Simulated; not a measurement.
# Au2C4, PBE: a self-consistent calculation at fixed positions

Program: an electronic-structure code (development build), plane waves with its own PAW datasets. The cell is a known structure type with other elements put in, then strained and with its atoms displaced. It was generated, and needn't be a real material.

## Input

Lengths are in Å, energies in eV and positions fractional. Keys for the starting density, mixing and convergence are left out.

```yaml
crystal:
  lattice:
    - [-0.063261, 0.027141, 4.264284]
    - [2.757053, -2.75641, 2.076269]
    - [2.775484, 2.71158, -2.154465]
  atoms:
    - { symbol: Au, position: [0.230926, 0.025994, 0.959978] }
    - { symbol: Au, position: [0.773787, 0.046316, 0.055158] }
    - { symbol: C, position: [0.666762, 0.506703, 0.797694] }
    - { symbol: C, position: [0.235262, 0.167368, 0.5481] }
    - { symbol: C, position: [0.273173, 0.514112, 0.215303] }
    - { symbol: C, position: [0.785754, 0.827422, 0.44383] }
kpoints:
  mp_grid: { grid: [5, 5, 5], shift: [0.0, 0.5, 0.0] }
magnetization:
  spin_polarized: false
scf:
  occupations: { method: fermi_dirac }
  lower_state_search: "off"
hamiltonian:
  pseudopotentials: { kind: paw }
  xc: pbe
basis:
  ecutwfc: 420
```

## Result

- Free energy: -27277.7746 eV per cell, -4546.2958 eV per atom (its zero depends on the PAW datasets)
- Energy extrapolated to zero smearing: -27277.7243 eV per cell
- Valence electrons: 54
- k-points at the start of the run: 63
- Spin: not polarised

Electrons near each atom are the smooth valence density's integral over a sphere (radii in Å: Au 1.40, C 1.06). The spheres may overlap, only waves up to 11 Å⁻¹ are summed, and the values aren't ionic charges.

| Atom | Electrons |
|---|---|
| Au 1 | 19.06 |
| Au 2 | 19.03 |
| C 3 | 3.29 |
| C 4 | 3.46 |
| C 5 | 3.29 |
| C 6 | 3.36 |

Long-wave Fourier components of the smooth valence density, as its integral over the cell times exp(-iG·r), in electrons:

| h k l | d, Å | Re | Im |
|---|---|---|---|
| 0 1 0 | 3.929 | 24.3 | -5.87 |
| 0 0 1 | 3.867 | 22.6 | -1.44 |
| 1 0 -1 | 3.424 | -2.52 | 1.02 |
| 1 0 0 | 3.388 | 2.61 | -0.40 |
| 1 1 -1 | 3.348 | -3.69 | -0.33 |
| 1 1 0 | 3.330 | 2.66 | -0.80 |
| 0 1 1 | 2.765 | 17.7 | -5.38 |
| 0 1 -1 | 2.747 | 16.5 | -3.66 |
| 1 -1 -1 | 2.177 | -8.27 | -1.30 |
| 1 -1 0 | 2.164 | 4.38 | 0.23 |
| 1 0 -2 | 2.146 | -3.30 | -0.27 |
| 2 1 -1 | 2.131 | -11.0 | 3.61 |
| 1 1 -2 | 2.123 | -8.53 | 0.56 |
| 1 2 -1 | 2.119 | 3.90 | 0.29 |

This state isn't known to be the ground state.
